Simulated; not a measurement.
# Se4Er2Na2, PBE +U: a self-consistent calculation at fixed positions

Program: an electronic-structure code (development build), plane waves with its own PAW datasets. The cell is a known structure type with other elements put in, at an estimated volume. It was generated, and needn't be a real material.

## Input

Lengths are in Å, energies in eV and positions fractional. Keys for the starting density, mixing and convergence are left out.

```yaml
crystal:
  lattice:
    - [2.04175486, 3.53642287, 0.0]
    - [6.12526257, -3.53642287, 0.0]
    - [-2.04175386, 1.17880762, 6.96250772]
  atoms:
    - { symbol: Se, position: [0.0, 0.26, 0.78] }
    - { symbol: Se, position: [0.5, 0.76, 0.78] }
    - { symbol: Se, position: [0.0, 0.74, 0.22] }
    - { symbol: Se, position: [0.5, 0.24, 0.22] }
    - { symbol: Er, position: [0.0, 0.0, 0.0], spin: 3.0 }
    - { symbol: Er, position: [0.5, 0.5, 0.0], spin: -3.0 }
    - { symbol: Na, position: [0.0, 0.5, 0.5] }
    - { symbol: Na, position: [0.5, 0.0, 0.5] }
kpoints:
  mp_grid: { grid: [5, 3, 3], shift: [0.0, 0.0, 0.0] }
magnetization:
  spin_polarized: true
scf:
  occupations: { method: fermi_dirac }
hamiltonian:
  pseudopotentials: { kind: paw }
  xc: pbe
  hubbard:
    projectors: all-electron-ortho-atomic
    sites: [{ species: Er, l: f, u_eff: 3.44 }]
basis:
  ecutwfc: 420
```

## Result

- Free energy: -49035.7181 eV per cell, -6129.4648 eV per atom (its zero depends on the PAW datasets)
- Energy extrapolated to zero smearing: -49035.7094 eV per cell
- Valence electrons: 126
- k-points at the start of the run: 23 (the crystal's symmetry wasn't imposed)
- Spin: collinear
- Total spin moment of the cell: about 0.0 μB

Electrons near each atom are the smooth valence density's integral over a sphere (radii in Å: Se 1.40, Er 1.40, Na 1.40). The spheres may overlap, only waves up to 11 Å⁻¹ are summed, and the values aren't ionic charges. The spin moments are the program's own, from other spheres that don't overlap.

| Atom | Electrons | Spin moment, μB |
|---|---|---|
| Se 1 | 15.14 | 0.00 |
| Se 2 | 15.14 | 0.00 |
| Se 3 | 15.14 | 0.00 |
| Se 4 | 15.14 | 0.00 |
| Er 5 | 19.80 | 2.92 |
| Er 6 | 19.80 | -2.92 |
| Na 7 | 8.24 | 0.00 |
| Na 8 | 8.24 | 0.00 |

Long-wave Fourier components of the smooth valence density, as its integral over the cell times exp(-iG·r), in electrons:

| h k l | d, Å | Re | Im |
|---|---|---|---|
| 0 0 1 | 6.963 | 34.3 | 0.00 |
| 1 -1 0 | 3.487 | 14.3 | 0.00 |
| 1 1 0 | 3.487 | 14.3 | 0.00 |
| 0 2 -1 | 3.487 | 14.2 | 0.00 |
| 0 0 2 | 3.481 | 0.90 | 0.00 |
| 1 -1 1 | 3.350 | -1.99 | 0.00 |
| 1 1 -1 | 3.350 | -1.99 | 0.00 |
| 0 2 0 | 3.350 | -1.99 | 0.00 |
| 1 -1 -1 | 2.928 | 83.1 | 0.00 |
| 1 1 1 | 2.928 | 83.1 | 0.00 |
| 0 2 -2 | 2.928 | 83.1 | 0.00 |
| 1 -1 2 | 2.699 | 1.41 | 0.00 |
| 1 1 -2 | 2.699 | 1.41 | 0.00 |
| 0 2 1 | 2.699 | 1.39 | 0.00 |

This state isn't known to be the ground state. An open f shell has many self-consistent states, and a run often ends in a higher one.
